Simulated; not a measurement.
# In3EuO10Sr2, a composed functional: a self-consistent calculation at fixed positions

Program: an electronic-structure code (development build), plane waves with its own PAW datasets. The cell is a known structure type with other elements put in, at an estimated volume. It was generated, and needn't be a real material.

## Input

Lengths are in Å, energies in eV and positions fractional. Keys for the starting density, mixing and convergence are left out.

```yaml
crystal:
  lattice:
    - [3.988227, 0.0, 0.0]
    - [0.0, 3.988227, 0.0]
    - [0.0, 0.0, 15.731639]
  atoms:
    - { symbol: In, position: [0.0, 0.0, 0.2839] }
    - { symbol: In, position: [0.0, 0.0, 0.7161] }
    - { symbol: Eu, position: [0.5, 0.5, 0.5] }
    - { symbol: In, position: [0.0, 0.0, 0.0] }
    - { symbol: O, position: [0.0, 0.0, 0.128] }
    - { symbol: O, position: [0.0, 0.0, 0.872] }
    - { symbol: O, position: [0.0, 0.5, 0.0] }
    - { symbol: O, position: [0.5, 0.0, 0.0] }
    - { symbol: Sr, position: [0.5, 0.5, 0.1445] }
    - { symbol: Sr, position: [0.5, 0.5, 0.8555] }
    - { symbol: O, position: [0.0, 0.0, 0.39] }
    - { symbol: O, position: [0.0, 0.0, 0.61] }
    - { symbol: O, position: [0.0, 0.5, 0.258] }
    - { symbol: O, position: [0.5, 0.0, 0.258] }
    - { symbol: O, position: [0.0, 0.5, 0.742] }
    - { symbol: O, position: [0.5, 0.0, 0.742] }
kpoints:
  mp_grid: { grid: [5, 5, 2], shift: [0.0, 0.0, 0.0] }
magnetization:
  spin_polarized: false
scf:
  occupations: { method: fermi_dirac }
  lower_state_search: standard
hamiltonian:
  pseudopotentials: { kind: paw }
  xc: { exchange: r2scan, correlation: pbe }
basis:
  ecutwfc: 500
```

## Result

- Free energy: -38394.1358 eV per cell, -2399.6335 eV per atom (its zero depends on the PAW datasets)
- Energy extrapolated to zero smearing: -38393.8791 eV per cell
- Valence electrons: 136
- k-points at the start of the run: 26 (the crystal's symmetry wasn't imposed)
- Spin: not polarised

Electrons near each atom are the smooth valence density's integral over a sphere (radii in Å: In 1.40, Eu 1.40, O 0.95, Sr 1.40). The spheres may overlap, only waves up to 11 Å⁻¹ are summed, and the values aren't ionic charges.

| Atom | Electrons |
|---|---|
| In 1 | 12.79 |
| In 2 | 12.79 |
| Eu 3 | 14.39 |
| In 4 | 12.38 |
| O 5 | 5.60 |
| O 6 | 5.60 |
| O 7 | 5.70 |
| O 8 | 5.70 |
| Sr 9 | 7.98 |
| Sr 10 | 7.98 |
| O 11 | 5.80 |
| O 12 | 5.80 |
| O 13 | 5.67 |
| O 14 | 5.67 |
| O 15 | 5.67 |
| O 16 | 5.67 |

Long-wave Fourier components of the smooth valence density, as its integral over the cell times exp(-iG·r), in electrons:

| h k l | d, Å | Re | Im |
|---|---|---|---|
| 0 0 1 | 15.732 | 12.5 | 0.00 |
| 0 0 2 | 7.866 | -8.70 | 0.00 |
| 0 0 3 | 5.244 | 7.81 | 0.00 |
| 0 1 0 | 3.988 | 24.4 | 0.00 |
| 1 0 0 | 3.988 | 24.4 | 0.00 |
| 0 0 4 | 3.933 | 32.4 | 0.00 |
| 0 1 1 | 3.866 | 8.22 | 0.00 |
| 0 1 -1 | 3.866 | 8.22 | 0.00 |
| 1 0 1 | 3.866 | 8.22 | 0.00 |
| 1 0 -1 | 3.866 | 8.22 | 0.00 |
| 0 1 2 | 3.557 | -13.5 | 0.00 |
| 0 1 -2 | 3.557 | -13.5 | 0.00 |
| 1 0 2 | 3.557 | -13.5 | 0.00 |
| 1 0 -2 | 3.557 | -13.5 | 0.00 |

This state isn't known to be the ground state.
